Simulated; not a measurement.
# P2Fe2Sr, PBE: a self-consistent calculation at fixed positions

Program: an electronic-structure code (development build), plane waves with its own PAW datasets. The cell is a known structure type with other elements put in, at an estimated volume. It was generated, and needn't be a real material.

## Input

Lengths are in Å, energies in eV and positions fractional. Keys for the starting density, mixing and convergence are left out.

```yaml
crystal:
  lattice:
    - [0.0, 4.155741, 0.0]
    - [4.155741, 0.0, 0.0]
    - [2.07787, 2.07787, -4.761807]
  atoms:
    - { symbol: P, position: [0.386, 0.386, 0.228] }
    - { symbol: P, position: [0.614, 0.614, 0.772] }
    - { symbol: Fe, position: [0.75, 0.25, 0.5] }
    - { symbol: Fe, position: [0.25, 0.75, 0.5] }
    - { symbol: Sr, position: [0.0, 0.0, 0.0] }
kpoints:
  mp_grid: { grid: [5, 5, 4], shift: [0.0, 0.0, 0.5] }
magnetization:
  spin_polarized: false
scf:
  occupations: { method: fermi_dirac, width: 0.0338 }
  lower_state_search: "off"
hamiltonian:
  pseudopotentials: { kind: paw }
  xc: pbe
basis:
  ecutwfc: 420
```

## Result

- Free energy: -14018.7360 eV per cell, -2803.7472 eV per atom (its zero depends on the PAW datasets)
- Energy extrapolated to zero smearing: -14018.7289 eV per cell
- Valence electrons: 52
- k-points at the start of the run: 30
- Spin: not polarised

Electrons near each atom are the smooth valence density's integral over a sphere (radii in Å: P 1.39, Fe 1.40, Sr 1.40). The spheres may overlap, only waves up to 11 Å⁻¹ are summed, and the values aren't ionic charges.

| Atom | Electrons |
|---|---|
| P 1 | 4.86 |
| P 2 | 4.86 |
| Fe 3 | 15.69 |
| Fe 4 | 15.69 |
| Sr 5 | 8.21 |

Long-wave Fourier components of the smooth valence density, as its integral over the cell times exp(-iG·r), in electrons:

| h k l | d, Å | Re | Im |
|---|---|---|---|
| 0 0 1 | 4.762 | -19.8 | 0.00 |
| 0 1 0 | 3.809 | 1.99 | 0.00 |
| 1 0 0 | 3.809 | 1.99 | 0.00 |
| 0 1 1 | 3.809 | 1.98 | 0.00 |
| 1 0 1 | 3.809 | 1.98 | 0.00 |
| 1 1 1 | 2.939 | -14.8 | 0.00 |
| 1 -1 0 | 2.939 | -14.8 | 0.00 |
| 0 1 -1 | 2.523 | 4.85 | 0.00 |
| 1 0 -1 | 2.523 | 4.85 | 0.00 |
| 0 1 2 | 2.523 | 4.85 | 0.00 |
| 1 0 2 | 2.523 | 4.85 | 0.00 |
| 1 1 0 | 2.501 | 24.2 | 0.00 |
| 1 1 2 | 2.501 | 24.2 | 0.00 |
| 1 -1 1 | 2.501 | 24.2 | 0.00 |

This state isn't known to be the ground state.
